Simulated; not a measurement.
# FeSe4SnNi2, RPBE: a self-consistent calculation at fixed positions

Program: an electronic-structure code (development build), plane waves with its own PAW datasets. The cell is a known structure type with other elements put in, at an estimated volume. It was generated, and needn't be a real material.

## Input

Lengths are in Å, energies in eV and positions fractional. Keys for the starting density, mixing and convergence are left out.

```yaml
crystal:
  lattice:
    - [0.0, 5.690845, 0.0]
    - [5.690845, 0.0, 0.0]
    - [2.845423, 2.845423, -5.680503]
  atoms:
    - { symbol: Fe, position: [0.0, 0.0, 0.0] }
    - { symbol: Se, position: [0.3702, 0.3702, 0.7384] }
    - { symbol: Se, position: [0.6298, 0.1086, 0.2616] }
    - { symbol: Se, position: [0.8914, 0.8914, 0.7384] }
    - { symbol: Se, position: [0.1086, 0.6298, 0.2616] }
    - { symbol: Sn, position: [0.5, 0.5, 0.0] }
    - { symbol: Ni, position: [0.75, 0.25, 0.5] }
    - { symbol: Ni, position: [0.25, 0.75, 0.5] }
kpoints:
  mp_grid: { grid: [4, 4, 3], shift: [0.0, 0.0, 0.5] }
magnetization:
  spin_polarized: false
scf:
  occupations: { method: gaussian, width: 0.0966 }
  lower_state_search: "off"
hamiltonian:
  pseudopotentials: { kind: paw }
  xc: rpbe
basis:
  ecutwfc: 420
```

## Result

- Free energy: -44108.3250 eV per cell, -5513.5406 eV per atom (its zero depends on the PAW datasets)
- Energy extrapolated to zero smearing: -44108.2949 eV per cell
- Valence electrons: 130
- k-points at the start of the run: 17
- Spin: not polarised

Electrons near each atom are the smooth valence density's integral over a sphere (radii in Å: Fe 1.40, Se 1.40, Sn 1.40, Ni 1.38). The spheres may overlap, only waves up to 11 Å⁻¹ are summed, and the values aren't ionic charges.

| Atom | Electrons |
|---|---|
| Fe 1 | 15.52 |
| Se 2 | 15.13 |
| Se 3 | 15.13 |
| Se 4 | 15.13 |
| Se 5 | 15.13 |
| Sn 6 | 12.33 |
| Ni 7 | 17.52 |
| Ni 8 | 17.52 |

Long-wave Fourier components of the smooth valence density, as its integral over the cell times exp(-iG·r), in electrons:

| h k l | d, Å | Re | Im |
|---|---|---|---|
| 0 0 1 | 5.681 | -11.1 | 0.00 |
| 0 1 0 | 5.088 | 5.40 | 0.00 |
| 1 0 0 | 5.088 | 5.40 | 0.00 |
| 0 1 1 | 5.088 | 5.40 | 0.00 |
| 1 0 1 | 5.088 | 5.40 | 0.00 |
| 1 1 1 | 4.024 | -7.28 | 0.00 |
| 1 -1 0 | 4.024 | -7.28 | 0.00 |
| 1 1 0 | 3.284 | 49.0 | 45.6 |
| 1 1 2 | 3.284 | 49.0 | -45.6 |
| 1 -1 1 | 3.284 | 49.0 | 45.6 |
| 1 -1 -1 | 3.284 | 49.0 | -45.6 |
| 0 1 -1 | 3.153 | 0.99 | 0.00 |
| 1 0 -1 | 3.153 | 0.99 | 0.00 |
| 0 1 2 | 3.153 | 0.99 | 0.00 |

This state isn't known to be the ground state.
